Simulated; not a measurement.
# Cu2Te, r2SCAN: a self-consistent calculation at fixed positions

Program: an electronic-structure code (development build), plane waves with its own PAW datasets. The system is an isolated atom, molecule or cluster in a periodic box.

## Input

Lengths are in Å, energies in eV and positions fractional. Keys for the starting density, mixing and convergence are left out.

```yaml
crystal:
  lattice:
    - [14.274196, 0.0, 0.0]
    - [0.0, 14.274196, 0.0]
    - [0.0, 0.0, 14.274196]
  atoms:
    - { symbol: Cu, position: [0.60803835, 0.597234515, 0.391909094], spin: 1 }
    - { symbol: Te, position: [0.5, 0.5, 0.5] }
    - { symbol: Cu, position: [0.39196165, 0.597234515, 0.608090906], spin: 1 }
kpoints:
  mp_grid: { grid: [1, 1, 1], shift: [0.0, 0.0, 0.0] }
magnetization:
  spin_polarized: true
scf:
  occupations: { method: gaussian, width: 0.0381 }
hamiltonian:
  pseudopotentials: { kind: paw }
  xc: r2scan
basis:
  ecutwfc: 500
```

## Result

- Free energy: -20251.8983 eV per cell, -6750.6328 eV per atom (its zero depends on the PAW datasets)
- Energy extrapolated to zero smearing: -20251.8983 eV per cell
- Valence electrons: 54
- k-points at the start of the run: 1
- Spin: collinear, with every site's spin moment under 0.01 μB

Electrons near each atom are the smooth valence density's integral over a sphere (radii in Å: Cu 1.40, Te 1.40). The spheres may overlap, only waves up to 11 Å⁻¹ are summed, and the values aren't ionic charges.

| Atom | Electrons |
|---|---|
| Cu 1 | 18.03 |
| Te 2 | 14.03 |
| Cu 3 | 18.03 |

Long-wave Fourier components of the smooth valence density, as its integral over the cell times exp(-iG·r), in electrons:

| h k l | d, Å | Re | Im |
|---|---|---|---|
| 0 0 1 | 14.274 | -44.8 | 0.00 |
| 0 1 0 | 14.274 | -46.3 | 21.3 |
| 1 0 0 | 14.274 | -44.8 | 0.00 |
| 0 1 1 | 10.093 | 38.8 | -16.4 |
| 0 1 -1 | 10.093 | 38.8 | -16.4 |
| 1 0 1 | 10.093 | 51.9 | 0.00 |
| 1 0 -1 | 10.093 | 23.4 | 0.00 |
| 1 1 0 | 10.093 | 38.8 | -16.4 |
| 1 -1 0 | 10.093 | 38.8 | 16.4 |
| 1 1 1 | 8.241 | -44.5 | 20.7 |
| 1 1 -1 | 8.241 | -21.4 | 4.58 |
| 1 -1 1 | 8.241 | -44.5 | -20.7 |
| 1 -1 -1 | 8.241 | -21.4 | -4.58 |
| 0 0 2 | 7.137 | 22.2 | 0.00 |

This state isn't known to be the ground state.
